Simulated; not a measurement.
# Mn2NdCu2, r2SCAN: a self-consistent calculation at fixed positions

Program: an electronic-structure code (development build), plane waves with its own PAW datasets. The cell is a known structure type with other elements put in, at an estimated volume. It was generated, and needn't be a real material.

## Input

Lengths are in Å, energies in eV and positions fractional. Keys for the starting density, mixing and convergence are left out.

```yaml
crystal:
  lattice:
    - [0.0, 3.902575, 0.0]
    - [3.902575, 0.0, 0.0]
    - [1.951287, 1.951287, -5.123405]
  atoms:
    - { symbol: Mn, position: [0.75, 0.25, 0.5] }
    - { symbol: Mn, position: [0.25, 0.75, 0.5] }
    - { symbol: Nd, position: [0.0, 0.0, 0.0] }
    - { symbol: Cu, position: [0.378, 0.378, 0.244] }
    - { symbol: Cu, position: [0.622, 0.622, 0.756] }
kpoints:
  mp_grid: { grid: [5, 5, 4], shift: [0.5, 0.5, 0.0] }
magnetization:
  spin_polarized: false
scf:
  occupations: { method: fermi_dirac, width: 0.0182 }
hamiltonian:
  pseudopotentials: { kind: paw }
  xc: r2scan
basis:
  ecutwfc: 500
```

## Result

- Free energy: -28409.3742 eV per cell, -5681.8748 eV per atom (its zero depends on the PAW datasets)
- Energy extrapolated to zero smearing: -28409.3600 eV per cell
- Valence electrons: 82
- k-points at the start of the run: 51 (the crystal's symmetry wasn't imposed)
- Spin: not polarised

Electrons near each atom are the smooth valence density's integral over a sphere (radii in Å: Mn 1.40, Nd 1.40, Cu 1.40). The spheres may overlap, only waves up to 11 Å⁻¹ are summed, and the values aren't ionic charges.

| Atom | Electrons |
|---|---|
| Mn 1 | 14.65 |
| Mn 2 | 14.65 |
| Nd 3 | 11.56 |
| Cu 4 | 19.00 |
| Cu 5 | 19.00 |

Long-wave Fourier components of the smooth valence density, as its integral over the cell times exp(-iG·r), in electrons:

| h k l | d, Å | Re | Im |
|---|---|---|---|
| 0 0 1 | 5.123 | -14.4 | 0.00 |
| 0 1 0 | 3.647 | -14.6 | 0.00 |
| 1 0 0 | 3.647 | -14.6 | 0.00 |
| 0 1 1 | 3.647 | -14.6 | 0.00 |
| 1 0 1 | 3.647 | -14.6 | 0.00 |
| 1 -1 0 | 2.760 | 14.1 | 0.00 |
| 1 1 1 | 2.760 | 14.1 | 0.00 |
| 0 1 -1 | 2.570 | 23.1 | 0.00 |
| 1 0 -1 | 2.570 | 23.1 | 0.00 |
| 0 1 2 | 2.570 | 23.1 | 0.00 |
| 1 0 2 | 2.570 | 23.1 | 0.00 |
| 0 0 2 | 2.562 | -3.12 | 0.00 |
| 1 1 0 | 2.429 | 23.6 | 0.00 |
| 1 -1 1 | 2.429 | 23.6 | 0.00 |

This state isn't known to be the ground state.
